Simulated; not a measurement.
# SnH, r2SCAN: a self-consistent calculation at fixed positions

Program: an electronic-structure code (development build), plane waves with its own PAW datasets. The system is an isolated atom, molecule or cluster in a periodic box.

## Input

Lengths are in Å, energies in eV and positions fractional. Keys for the starting density, mixing and convergence are left out.

```yaml
crystal:
  lattice:
    - [8.607346, 0.0, 0.0]
    - [0.0, 8.876248, 0.0]
    - [0.0, 0.0, 8.806858]
  atoms:
    - { symbol: Sn, position: [0.460168494, 0.438807544, 0.571634358], spin: 0.5 }
    - { symbol: H, position: [0.539831506, 0.561192456, 0.428365642], spin: 0.5 }
kpoints:
  mp_grid: { grid: [1, 1, 1], shift: [0.0, 0.0, 0.0] }
magnetization:
  spin_polarized: true
scf:
  occupations: { method: fermi_dirac }
hamiltonian:
  pseudopotentials: { kind: paw }
  xc: r2scan
basis:
  ecutwfc: 500
```

## Result

- Free energy: -6051.6717 eV per cell, -3025.8358 eV per atom (its zero depends on the PAW datasets)
- Energy extrapolated to zero smearing: -6051.6481 eV per cell
- Valence electrons: 15
- k-points at the start of the run: 1
- Spin: collinear
- Total spin moment of the cell: about 1.0 μB

Electrons near each atom are the smooth valence density's integral over a sphere (radii in Å: Sn 1.40, H 0.66). The spheres may overlap, only waves up to 11 Å⁻¹ are summed, and the values aren't ionic charges. The spin moments are the program's own, from other spheres that don't overlap.

| Atom | Electrons | Spin moment, μB |
|---|---|---|
| Sn 1 | 12.08 | 0.04 |
| H 2 | 0.64 | -0.01 |

Long-wave Fourier components of the smooth valence density, as its integral over the cell times exp(-iG·r), in electrons:

| h k l | d, Å | Re | Im |
|---|---|---|---|
| 0 1 0 | 8.876 | -12.8 | -4.44 |
| 0 0 1 | 8.807 | -12.5 | 5.17 |
| 1 0 0 | 8.607 | -13.4 | -2.93 |
| 0 1 1 | 6.252 | 13.0 | -0.72 |
| 0 1 -1 | 6.252 | 8.54 | 8.10 |
| 1 1 0 | 6.179 | 10.4 | 6.55 |
| 1 -1 0 | 6.179 | 12.7 | -1.45 |
| 1 0 1 | 6.156 | 12.8 | -2.21 |
| 1 0 -1 | 6.156 | 9.70 | 6.99 |
| 1 1 1 | 5.058 | -12.1 | -1.93 |
| 1 1 -1 | 5.058 | -5.45 | -8.95 |
| 1 -1 1 | 5.058 | -10.0 | 5.64 |
| 1 -1 -1 | 5.058 | -11.3 | -3.13 |
| 0 2 0 | 4.438 | 8.08 | 6.63 |

This state isn't known to be the ground state.
